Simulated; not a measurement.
# Pd3Pu, a composed functional: a self-consistent calculation at fixed positions

Program: an electronic-structure code (development build), plane waves with its own PAW datasets. The cell matches entry 1522321 of the Crystallography Open Database, at 1.007 times its volume per atom.

## Input

Lengths are in Å, energies in eV and positions fractional. Keys for the starting density, mixing and convergence are left out.

```yaml
crystal:
  lattice:
    - [4.085989, 0.0, 0.0]
    - [0.0, 4.085989, 0.0]
    - [0.0, 0.0, 4.085989]
  atoms:
    - { symbol: Pd, position: [0.0, 0.5, 0.5] }
    - { symbol: Pd, position: [0.5, 0.0, 0.5] }
    - { symbol: Pd, position: [0.5, 0.5, 0.0] }
    - { symbol: Pu, position: [0.0, 0.0, 0.0] }
kpoints:
  mp_grid: { grid: [5, 5, 5], shift: [0.0, 0.0, 0.0] }
magnetization:
  spin_polarized: false
scf:
  occupations: { method: fermi_dirac }
  lower_state_search: "off"
hamiltonian:
  pseudopotentials: { kind: paw }
  xc:
    exchange: { pbe: { weight: 1.0, kappa: 0.676, mu: 0.1909 } }
    correlation: lda
basis:
  ecutwfc: 420
```

## Result

- Free energy: -36118.2262 eV per cell, -9029.5565 eV per atom (its zero depends on the PAW datasets)
- Energy extrapolated to zero smearing: -36117.9260 eV per cell
- Valence electrons: 70
- k-points at the start of the run: 10
- Spin: not polarised

Electrons near each atom are the smooth valence density's integral over a sphere (radii in Å: Pd 1.40, Pu 1.40). The spheres may overlap, only waves up to 11 Å⁻¹ are summed, and the values aren't ionic charges.

| Atom | Electrons |
|---|---|
| Pd 1 | 17.44 |
| Pd 2 | 17.44 |
| Pd 3 | 17.44 |
| Pu 4 | 13.44 |

Long-wave Fourier components of the smooth valence density, as the integral over the cell of the density times exp(-iG·r), in electrons:

| h k l | d, Å | Re | Im |
|---|---|---|---|
| 0 0 1 | 4.086 | -3.88 | 0.00 |
| 0 1 0 | 4.086 | -3.88 | 0.00 |
| 1 0 0 | 4.086 | -3.88 | 0.00 |
| 0 1 1 | 2.889 | -4.27 | 0.00 |
| 0 1 -1 | 2.889 | -4.27 | 0.00 |
| 1 0 1 | 2.889 | -4.27 | 0.00 |
| 1 0 -1 | 2.889 | -4.27 | 0.00 |
| 1 1 0 | 2.889 | -4.27 | 0.00 |
| 1 -1 0 | 2.889 | -4.27 | 0.00 |
| 1 1 1 | 2.359 | 32.7 | 0.00 |
| 1 1 -1 | 2.359 | 32.7 | 0.00 |
| 1 -1 1 | 2.359 | 32.7 | 0.00 |
| 1 -1 -1 | 2.359 | 32.7 | 0.00 |
| 0 0 2 | 2.043 | 26.6 | 0.00 |

This state isn't known to be the ground state.
